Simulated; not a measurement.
# Ba2H2Br2, PBE: a self-consistent calculation at fixed positions

Program: an electronic-structure code (development build), plane waves with its own PAW datasets. The cell is a known structure type with other elements put in, at an estimated volume. It was generated, and needn't be a real material.

## Input

Lengths are in Å, energies in eV and positions fractional. Keys for the starting density, mixing and convergence are left out.

```yaml
crystal:
  lattice:
    - [4.46976, 0.0, 0.0]
    - [0.0, 4.46976, 0.0]
    - [0.0, 0.0, 7.302906]
  atoms:
    - { symbol: Ba, position: [0.0, 0.5, 0.215] }
    - { symbol: Ba, position: [0.5, 0.0, 0.785] }
    - { symbol: H, position: [0.0, 0.0, 0.0] }
    - { symbol: H, position: [0.5, 0.5, 0.0] }
    - { symbol: Br, position: [0.0, 0.5, 0.65] }
    - { symbol: Br, position: [0.5, 0.0, 0.35] }
kpoints:
  mp_grid: { grid: [4, 4, 3], shift: [0.0, 0.0, 0.5] }
magnetization:
  spin_polarized: false
scf:
  occupations: { method: fermi_dirac }
  lower_state_search: "off"
hamiltonian:
  pseudopotentials: { kind: paw }
  xc: pbe
basis:
  ecutwfc: 420
```

## Result

- Free energy: -17505.6737 eV per cell, -2917.6123 eV per atom (its zero depends on the PAW datasets)
- Energy extrapolated to zero smearing: -17505.6737 eV per cell
- Valence electrons: 36
- k-points at the start of the run: 12
- Spin: not polarised

Electrons near each atom are the smooth valence density's integral over a sphere (radii in Å: Ba 1.40, H 0.66, Br 1.40). The spheres may overlap, only waves up to 11 Å⁻¹ are summed, and the values aren't ionic charges.

| Atom | Electrons |
|---|---|
| Ba 1 | 7.35 |
| Ba 2 | 7.35 |
| H 3 | 0.63 |
| H 4 | 0.63 |
| Br 5 | 6.15 |
| Br 6 | 6.15 |

Long-wave Fourier components of the smooth valence density, as its integral over the cell times exp(-iG·r), in electrons:

| h k l | d, Å | Re | Im |
|---|---|---|---|
| 0 0 1 | 7.303 | -1.55 | 0.00 |
| 0 1 1 | 3.812 | 0.00 | 2.94 |
| 0 1 -1 | 3.812 | 0.00 | -2.94 |
| 1 0 1 | 3.812 | 0.00 | -2.94 |
| 1 0 -1 | 3.812 | 0.00 | 2.94 |
| 0 0 2 | 3.651 | -8.91 | 0.00 |
| 1 1 0 | 3.161 | -12.2 | 0.00 |
| 1 -1 0 | 3.161 | -12.2 | 0.00 |
| 1 1 1 | 2.901 | 3.44 | 0.00 |
| 1 1 -1 | 2.901 | 3.44 | 0.00 |
| 1 -1 1 | 2.901 | 3.44 | 0.00 |
| 1 -1 -1 | 2.901 | 3.44 | 0.00 |
| 0 1 2 | 2.828 | 0.00 | 7.46 |
| 0 1 -2 | 2.828 | 0.00 | -7.46 |

This state isn't known to be the ground state.
